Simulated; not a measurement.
# Cd4Se6Sm, r2SCAN: a self-consistent calculation at fixed positions

Program: an electronic-structure code (development build), plane waves with its own PAW datasets. The system is an isolated atom, molecule or cluster in a periodic box.

## Input

Lengths are in Å, energies in eV and positions fractional. Keys for the starting density, mixing and convergence are left out.

```yaml
crystal:
  lattice:
    - [13.347458, 0.0, 0.0]
    - [0.0, 13.347458, 0.0]
    - [0.0, 0.0, 13.347458]
  atoms:
    - { symbol: Cd, position: [0.340301503, 0.547743584, 0.708022196] }
    - { symbol: Se, position: [0.340301503, 0.642691541, 0.540605933] }
    - { symbol: Cd, position: [0.340301503, 0.452256416, 0.291977804] }
    - { symbol: Se, position: [0.340301503, 0.357308459, 0.459394067] }
    - { symbol: Se, position: [0.5, 0.429269633, 0.708022196] }
    - { symbol: Cd, position: [0.659698497, 0.547743584, 0.708022196] }
    - { symbol: Se, position: [0.659698497, 0.642691541, 0.540605933] }
    - { symbol: Se, position: [0.5, 0.570730367, 0.291977804] }
    - { symbol: Sm, position: [0.5, 0.5, 0.5] }
    - { symbol: Cd, position: [0.659698497, 0.452256416, 0.291977804] }
    - { symbol: Se, position: [0.659698497, 0.357308459, 0.459394067] }
kpoints:
  mp_grid: { grid: [1, 1, 1], shift: [0.0, 0.0, 0.0] }
magnetization:
  spin_polarized: false
scf:
  occupations: { method: fermi_dirac }
hamiltonian:
  pseudopotentials: { kind: paw }
  xc: r2scan
basis:
  ecutwfc: 500
```

## Result

- Free energy: -74195.0571 eV per cell, -6745.0052 eV per atom (its zero depends on the PAW datasets)
- Energy extrapolated to zero smearing: -74194.8602 eV per cell
- Valence electrons: 192
- k-points at the start of the run: 1
- Spin: not polarised

Electrons near each atom are the smooth valence density's integral over a sphere (radii in Å: Cd 1.40, Se 1.40, Sm 1.40). The spheres may overlap, only waves up to 11 Å⁻¹ are summed, and the values aren't ionic charges.

| Atom | Electrons |
|---|---|
| Cd 1 | 18.61 |
| Se 2 | 14.89 |
| Cd 3 | 18.61 |
| Se 4 | 14.89 |
| Se 5 | 14.98 |
| Cd 6 | 18.61 |
| Se 7 | 14.89 |
| Se 8 | 14.98 |
| Sm 9 | 13.60 |
| Cd 10 | 18.61 |
| Se 11 | 14.89 |

Long-wave Fourier components of the smooth valence density, as its integral over the cell times exp(-iG·r), in electrons:

| h k l | d, Å | Re | Im |
|---|---|---|---|
| 0 0 1 | 13.348 | -105 | 0.00 |
| 0 1 0 | 13.348 | -157 | 0.00 |
| 1 0 0 | 13.348 | -122 | 0.00 |
| 0 1 1 | 9.438 | 57.3 | 0.00 |
| 0 1 -1 | 9.438 | 99.1 | 0.00 |
| 1 0 1 | 9.438 | 65.3 | 0.00 |
| 1 0 -1 | 9.438 | 65.3 | 0.00 |
| 1 1 0 | 9.438 | 102 | 0.00 |
| 1 -1 0 | 9.438 | 102 | 0.00 |
| 1 1 1 | 7.706 | -45.4 | 0.00 |
| 1 1 -1 | 7.706 | -55.8 | 0.00 |
| 1 -1 1 | 7.706 | -55.8 | 0.00 |
| 1 -1 -1 | 7.706 | -45.4 | 0.00 |
| 0 0 2 | 6.674 | -22.3 | 0.00 |

This state isn't known to be the ground state.
